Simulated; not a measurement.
# Ge4Rh4Lu4, PBE: a self-consistent calculation at fixed positions

Program: an electronic-structure code (development build), plane waves with its own PAW datasets. The cell is strained, with displaced atoms. It was generated, and needn't be a real material.

## Input

Lengths are in Å, energies in eV and positions fractional. Keys for the starting density, mixing and convergence are left out.

```yaml
crystal:
  lattice:
    - [6.468502, -0.018159, 0.002104]
    - [-0.011366, 4.057804, -0.007109]
    - [0.002341, -0.012634, 7.239341]
  atoms:
    - { symbol: Ge, position: [0.787364, 0.228135, 0.625354] }
    - { symbol: Ge, position: [0.693493, 0.797391, 0.107121] }
    - { symbol: Ge, position: [0.296112, 0.269279, 0.877631] }
    - { symbol: Ge, position: [0.242401, 0.716734, 0.404788] }
    - { symbol: Rh, position: [0.166231, 0.27062, 0.573245] }
    - { symbol: Rh, position: [0.323145, 0.75035, 0.053572] }
    - { symbol: Rh, position: [0.621341, 0.212729, 0.926254] }
    - { symbol: Rh, position: [0.85396, 0.720281, 0.480746] }
    - { symbol: Lu, position: [0.522657, 0.278201, 0.321051] }
    - { symbol: Lu, position: [0.032255, 0.725694, 0.804625] }
    - { symbol: Lu, position: [0.000377, 0.264524, 0.223137] }
    - { symbol: Lu, position: [0.479491, 0.773455, 0.698943] }
kpoints:
  mp_grid: { grid: [3, 5, 3], shift: [0.5, 0.5, 0.0] }
magnetization:
  spin_polarized: false
scf:
  occupations: { method: gaussian, width: 0.0198 }
  lower_state_search: "off"
hamiltonian:
  pseudopotentials: { kind: paw }
  xc: pbe
basis:
  ecutwfc: 420
```

## Result

- Free energy: -101726.8168 eV per cell, -8477.2347 eV per atom (its zero depends on the PAW datasets)
- Energy extrapolated to zero smearing: -101726.8161 eV per cell
- Valence electrons: 224
- k-points at the start of the run: 23
- Spin: not polarised

Electrons near each atom are the smooth valence density's integral over a sphere (radii in Å: Ge 1.40, Rh 1.40, Lu 1.40). The spheres may overlap, only waves up to 11 Å⁻¹ are summed, and the values aren't ionic charges.

| Atom | Electrons |
|---|---|
| Ge 1 | 13.74 |
| Ge 2 | 13.57 |
| Ge 3 | 14.16 |
| Ge 4 | 13.71 |
| Rh 5 | 16.90 |
| Rh 6 | 16.72 |
| Rh 7 | 16.97 |
| Rh 8 | 16.71 |
| Lu 9 | 23.15 |
| Lu 10 | 23.37 |
| Lu 11 | 23.07 |
| Lu 12 | 23.42 |

Long-wave Fourier components of the smooth valence density, as the integral over the cell of the density times exp(-iG·r), in electrons:

| h k l | d, Å | Re | Im |
|---|---|---|---|
| 0 0 1 | 7.239 | -6.82 | 9.81 |
| 1 0 0 | 6.468 | -5.45 | -9.17 |
| 1 0 1 | 4.825 | -4.25 | -3.99 |
| 1 0 -1 | 4.822 | -19.2 | -2.22 |
| 0 1 0 | 4.058 | -5.38 | -0.20 |
| 0 0 2 | 3.620 | -16.8 | 4.06 |
| 0 1 -1 | 3.545 | 35.2 | -0.64 |
| 0 1 1 | 3.534 | -19.5 | 9.16 |
| 1 -1 0 | 3.446 | -17.3 | 7.67 |
| 1 1 0 | 3.429 | 0.16 | 10.1 |
| 2 0 0 | 3.234 | 18.7 | -6.34 |
| 1 0 2 | 3.160 | 9.91 | -4.98 |
| 1 0 -2 | 3.158 | -18.9 | 6.34 |
| 1 -1 1 | 3.115 | -1.86 | -5.79 |

This state isn't known to be the ground state.
